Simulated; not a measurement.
# Cu2Pd2O8, a composed functional: a self-consistent calculation at fixed positions

Program: an electronic-structure code (development build), plane waves with its own PAW datasets. The cell is a known structure type with other elements put in, at an estimated volume. It was generated, and needn't be a real material.

## Input

Lengths are in Å, energies in eV and positions fractional. Keys for the starting density, mixing and convergence are left out.

```yaml
crystal:
  lattice:
    - [4.604848, 0.0, 0.0]
    - [-0.716776, 5.670111, 0.0]
    - [-0.209018, 0.111945, 4.770453]
  atoms:
    - { symbol: Cu, position: [0.5065, 0.6608, 0.2555] }
    - { symbol: Cu, position: [0.4935, 0.3392, 0.7445] }
    - { symbol: Pd, position: [0.9775, 0.1729, 0.2447] }
    - { symbol: Pd, position: [0.0225, 0.8271, 0.7553] }
    - { symbol: O, position: [0.2635, 0.3802, 0.4015] }
    - { symbol: O, position: [0.7365, 0.6198, 0.5985] }
    - { symbol: O, position: [0.2175, 0.909, 0.4465] }
    - { symbol: O, position: [0.7825, 0.091, 0.5535] }
    - { symbol: O, position: [0.7527, 0.3567, 0.0745] }
    - { symbol: O, position: [0.2473, 0.6433, 0.9255] }
    - { symbol: O, position: [0.7845, 0.8778, 0.0729] }
    - { symbol: O, position: [0.2155, 0.1222, 0.9271] }
kpoints:
  mp_grid: { grid: [4, 3, 4], shift: [0.5, 0.0, 0.5] }
magnetization:
  spin_polarized: false
scf:
  occupations: { method: fermi_dirac, width: 0.1295 }
  lower_state_search: "off"
hamiltonian:
  pseudopotentials: { kind: paw }
  xc: { exchange: { b88: 0.78, rpbe: 0.22 }, correlation: pbesol }
basis:
  ecutwfc: 420
```

## Result

- Free energy: -31810.9794 eV per cell, -2650.9150 eV per atom (its zero depends on the PAW datasets)
- Energy extrapolated to zero smearing: -31810.7245 eV per cell
- Valence electrons: 122
- k-points at the start of the run: 24
- Spin: not polarised

Electrons near each atom are the smooth valence density's integral over a sphere (radii in Å: Cu 1.40, Pd 1.40, O 0.95). The spheres may overlap, only waves up to 11 Å⁻¹ are summed, and the values aren't ionic charges.

| Atom | Electrons |
|---|---|
| Cu 1 | 19.07 |
| Cu 2 | 19.07 |
| Pd 3 | 18.89 |
| Pd 4 | 18.89 |
| O 5 | 5.69 |
| O 6 | 5.69 |
| O 7 | 5.64 |
| O 8 | 5.64 |
| O 9 | 5.70 |
| O 10 | 5.70 |
| O 11 | 5.66 |
| O 12 | 5.66 |

Long-wave Fourier components of the smooth valence density, as its integral over the cell times exp(-iG·r), in electrons:

| h k l | d, Å | Re | Im |
|---|---|---|---|
| 0 1 0 | 5.669 | -1.67 | 0.00 |
| 0 0 1 | 4.771 | 0.12 | 0.00 |
| 1 0 0 | 4.565 | -0.95 | 0.00 |
| 1 -1 0 | 3.793 | 30.7 | 0.00 |
| 0 1 1 | 3.693 | 0.80 | 0.00 |
| 0 1 -1 | 3.608 | -1.04 | 0.00 |
| 1 0 -1 | 3.367 | -1.85 | 0.00 |
| 1 1 0 | 3.357 | 32.3 | 0.00 |
| 1 0 1 | 3.233 | 7.02 | 0.00 |
| 1 -1 -1 | 3.043 | -48.0 | 0.00 |
| 1 -1 1 | 2.900 | 42.2 | 0.00 |
| 0 2 0 | 2.834 | -22.0 | 0.00 |
| 1 1 -1 | 2.766 | 39.0 | 0.00 |
| 1 1 1 | 2.725 | -37.7 | 0.00 |

This state isn't known to be the ground state.
